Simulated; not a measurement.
# Au2Lu2, r2SCAN: a self-consistent calculation at fixed positions

Program: an electronic-structure code (development build), plane waves with its own PAW datasets. The cell is strained, with displaced atoms. It was generated, and needn't be a real material.

## Input

Lengths are in Å, energies in eV and positions fractional. Keys for the starting density, mixing and convergence are left out.

```yaml
crystal:
  lattice:
    - [6.962007, 0.094494, 0.138754]
    - [0.047247, 3.553578, 0.022874]
    - [0.069377, 0.022874, 3.491897]
  atoms:
    - { symbol: Au, position: [0.060517, 0.066696, 0.098278] }
    - { symbol: Au, position: [0.535829, 0.993154, 0.977564] }
    - { symbol: Lu, position: [0.269367, 0.397678, 0.521974] }
    - { symbol: Lu, position: [0.722741, 0.495267, 0.570997] }
kpoints:
  mp_grid: { grid: [3, 5, 5], shift: [0.0, 0.5, 0.0] }
magnetization:
  spin_polarized: false
scf:
  occupations: { method: fermi_dirac }
  lower_state_search: "off"
hamiltonian:
  pseudopotentials: { kind: paw }
  xc: r2scan
basis:
  ecutwfc: 500
```

## Result

- Free energy: -55816.5113 eV per cell, -13954.1278 eV per atom (its zero depends on the PAW datasets)
- Energy extrapolated to zero smearing: -55816.4837 eV per cell
- Valence electrons: 88
- k-points at the start of the run: 38
- Spin: not polarised

Electrons near each atom are the smooth valence density's integral over a sphere (radii in Å: Au 1.40, Lu 1.40). The spheres may overlap, only waves up to 11 Å⁻¹ are summed, and the values aren't ionic charges.

| Atom | Electrons |
|---|---|
| Au 1 | 18.03 |
| Au 2 | 18.16 |
| Lu 3 | 23.09 |
| Lu 4 | 23.00 |

Long-wave Fourier components of the smooth valence density, as its integral over the cell times exp(-iG·r), in electrons:

| h k l | d, Å | Re | Im |
|---|---|---|---|
| 1 0 0 | 6.956 | -7.49 | -2.74 |
| 0 1 0 | 3.552 | -8.15 | -16.8 |
| 0 0 1 | 3.490 | -11.3 | 4.81 |
| 2 0 0 | 3.478 | -14.1 | -16.7 |
| 1 1 0 | 3.198 | -8.87 | -8.66 |
| 1 0 1 | 3.170 | -5.86 | -9.29 |
| 1 -1 0 | 3.130 | 15.1 | -0.95 |
| 1 0 -1 | 3.071 | 10.3 | 10.4 |
| 2 1 0 | 2.519 | 40.9 | -1.40 |
| 2 0 1 | 2.514 | 40.5 | -19.8 |
| 0 1 1 | 2.505 | 41.7 | -5.33 |
| 0 1 -1 | 2.474 | 43.0 | 18.5 |
| 2 -1 0 | 2.453 | 41.0 | -14.7 |
| 2 0 -1 | 2.416 | 42.1 | 2.42 |

This state isn't known to be the ground state.
